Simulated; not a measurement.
# I4C2H4, a composed functional: a self-consistent calculation at fixed positions

Program: an electronic-structure code (development build), plane waves with its own PAW datasets. The cell is strained, with displaced atoms. It was generated, and needn't be a real material.

## Input

Lengths are in Å, energies in eV and positions fractional. Keys for the starting density, mixing and convergence are left out.

```yaml
crystal:
  lattice:
    - [-0.014562, -6.444118, 2.3383]
    - [3.624175, 0.011797, 2.348115]
    - [-3.626848, 0.004039, 7.048478]
  atoms:
    - { symbol: I, position: [0.727057, 0.709064, 0.689985] }
    - { symbol: I, position: [0.727504, 0.199488, 0.197538] }
    - { symbol: I, position: [0.274373, 0.051442, 0.056727] }
    - { symbol: I, position: [0.271702, 0.548191, 0.55841] }
    - { symbol: C, position: [0.994617, 0.489555, 0.505666] }
    - { symbol: C, position: [0.004873, 0.001886, 0.996687] }
    - { symbol: H, position: [0.002606, 0.607266, 0.370541] }
    - { symbol: H, position: [0.007774, 0.099703, 0.883391] }
    - { symbol: H, position: [0.000948, 0.25747, 0.495733] }
    - { symbol: H, position: [0.998447, 0.772995, 0.984938] }
kpoints:
  mp_grid: { grid: [3, 4, 3], shift: [0.5, 0.0, 0.5] }
magnetization:
  spin_polarized: false
scf:
  occupations: { method: cold, width: 0.0168 }
  lower_state_search: "off"
hamiltonian:
  pseudopotentials: { kind: paw }
  xc:
    exchange: { pbe: { weight: 1.0, kappa: 0.862, mu: 0.2421 } }
    correlation: pbe
basis:
  ecutwfc: 420
```

## Result

- Free energy: -30705.5876 eV per cell, -3070.5588 eV per atom (its zero depends on the PAW datasets)
- Energy extrapolated to zero smearing: -30705.5876 eV per cell
- Valence electrons: 80
- k-points at the start of the run: 19
- Spin: not polarised

Electrons near each atom are the smooth valence density's integral over a sphere (radii in Å: I 1.40, C 1.06, H 0.66). The spheres may overlap, only waves up to 11 Å⁻¹ are summed, and the values aren't ionic charges.

| Atom | Electrons |
|---|---|
| I 1 | 15.15 |
| I 2 | 15.10 |
| I 3 | 15.15 |
| I 4 | 15.14 |
| C 5 | 4.27 |
| C 6 | 4.43 |
| H 7 | 0.83 |
| H 8 | 1.08 |
| H 9 | 0.99 |
| H 10 | 0.98 |

Long-wave Fourier components of the smooth valence density, as its integral over the cell times exp(-iG·r), in electrons:

| h k l | d, Å | Re | Im |
|---|---|---|---|
| 0 0 1 | 7.544 | -0.57 | 0.10 |
| 1 0 0 | 6.448 | 1.98 | -0.04 |
| 1 0 1 | 5.811 | 0.35 | -0.62 |
| 1 0 -1 | 4.318 | -0.44 | -1.02 |
| 0 1 0 | 4.242 | 0.76 | -0.24 |
| 1 1 0 | 3.835 | -0.58 | 0.42 |
| 0 1 1 | 3.775 | 6.57 | -27.4 |
| 0 0 2 | 3.772 | 6.83 | -29.7 |
| 1 0 2 | 3.771 | 6.79 | -29.6 |
| 1 1 1 | 3.764 | 6.49 | -31.4 |
| 0 1 -1 | 3.625 | 52.1 | -0.21 |
| 2 0 1 | 3.338 | 0.72 | 0.36 |
| 1 -1 0 | 3.310 | 0.29 | 0.71 |
| 2 0 0 | 3.224 | -33.8 | 0.04 |

This state isn't known to be the ground state.
